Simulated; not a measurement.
# BrBi2O4Yb, r2SCAN: a self-consistent calculation at fixed positions

Program: an electronic-structure code (development build), plane waves with its own PAW datasets. The cell is strained, with displaced atoms. It was generated, and needn't be a real material.

## Input

Lengths are in Å, energies in eV and positions fractional. Keys for the starting density, mixing and convergence are left out.

```yaml
crystal:
  lattice:
    - [3.930409, -0.055663, 0.012472]
    - [-0.055663, 3.929776, -0.020561]
    - [0.029585, -0.048774, 9.292059]
  atoms:
    - { symbol: Br, position: [0.016167, 0.9661, 0.503367] }
    - { symbol: Bi, position: [0.517155, 0.504789, 0.731743] }
    - { symbol: Bi, position: [0.536384, 0.457445, 0.265325] }
    - { symbol: O, position: [0.483232, 0.970964, 0.869503] }
    - { symbol: O, position: [0.01429, 0.486852, 0.856043] }
    - { symbol: O, position: [0.473183, 0.997034, 0.139037] }
    - { symbol: O, position: [0.967395, 0.506269, 0.173916] }
    - { symbol: Yb, position: [0.980317, 0.030763, 0.012397] }
kpoints:
  mp_grid: { grid: [5, 5, 2], shift: [0.0, 0.0, 0.5] }
magnetization:
  spin_polarized: true
scf:
  occupations: { method: methfessel_paxton, width: 0.0623 }
hamiltonian:
  pseudopotentials: { kind: paw }
  xc: r2scan
basis:
  ecutwfc: 500
```

## Result

- Free energy: -43699.7516 eV per cell, -5462.4689 eV per atom (its zero depends on the PAW datasets)
- Energy extrapolated to zero smearing: -43699.7516 eV per cell
- Valence electrons: 85
- k-points at the start of the run: 25
- Spin: collinear
- Total spin moment of the cell: about 1.0 μB

Electrons near each atom are the smooth valence density's integral over a sphere (radii in Å: Br 1.40, Bi 1.40, O 0.95, Yb 1.40). The spheres may overlap, only waves up to 11 Å⁻¹ are summed, and the values aren't ionic charges. The spin moments are the program's own, from other spheres that don't overlap.

| Atom | Electrons | Spin moment, μB |
|---|---|---|
| Br 1 | 6.09 | 0.00 |
| Bi 2 | 12.60 | 0.00 |
| Bi 3 | 12.98 | 0.00 |
| O 4 | 5.66 | 0.05 |
| O 5 | 5.68 | 0.03 |
| O 6 | 5.73 | 0.03 |
| O 7 | 5.83 | 0.01 |
| Yb 8 | 21.91 | 0.89 |

Long-wave Fourier components of the smooth valence density, as the integral over the cell of the density times exp(-iG·r), in electrons:

| h k l | d, Å | Re | Im |
|---|---|---|---|
| 0 0 1 | 9.291 | 27.4 | -2.44 |
| 0 0 2 | 4.646 | -2.62 | -2.68 |
| 1 0 0 | 3.929 | 3.35 | 4.26 |
| 0 1 0 | 3.928 | 3.08 | -4.17 |
| 0 1 -1 | 3.632 | 20.1 | -2.25 |
| 1 0 1 | 3.627 | 17.0 | -0.14 |
| 1 0 -1 | 3.611 | 12.5 | 3.34 |
| 0 1 1 | 3.605 | 14.0 | -4.79 |
| 0 0 3 | 3.097 | 1.77 | -0.32 |
| 0 1 -2 | 3.015 | 36.7 | 2.28 |
| 1 0 2 | 3.009 | 32.6 | -2.76 |
| 1 0 -2 | 2.991 | 30.2 | 0.62 |
| 0 1 2 | 2.985 | 35.8 | -3.76 |
| 1 -1 0 | 2.818 | 13.8 | -0.55 |

This state isn't known to be the ground state.
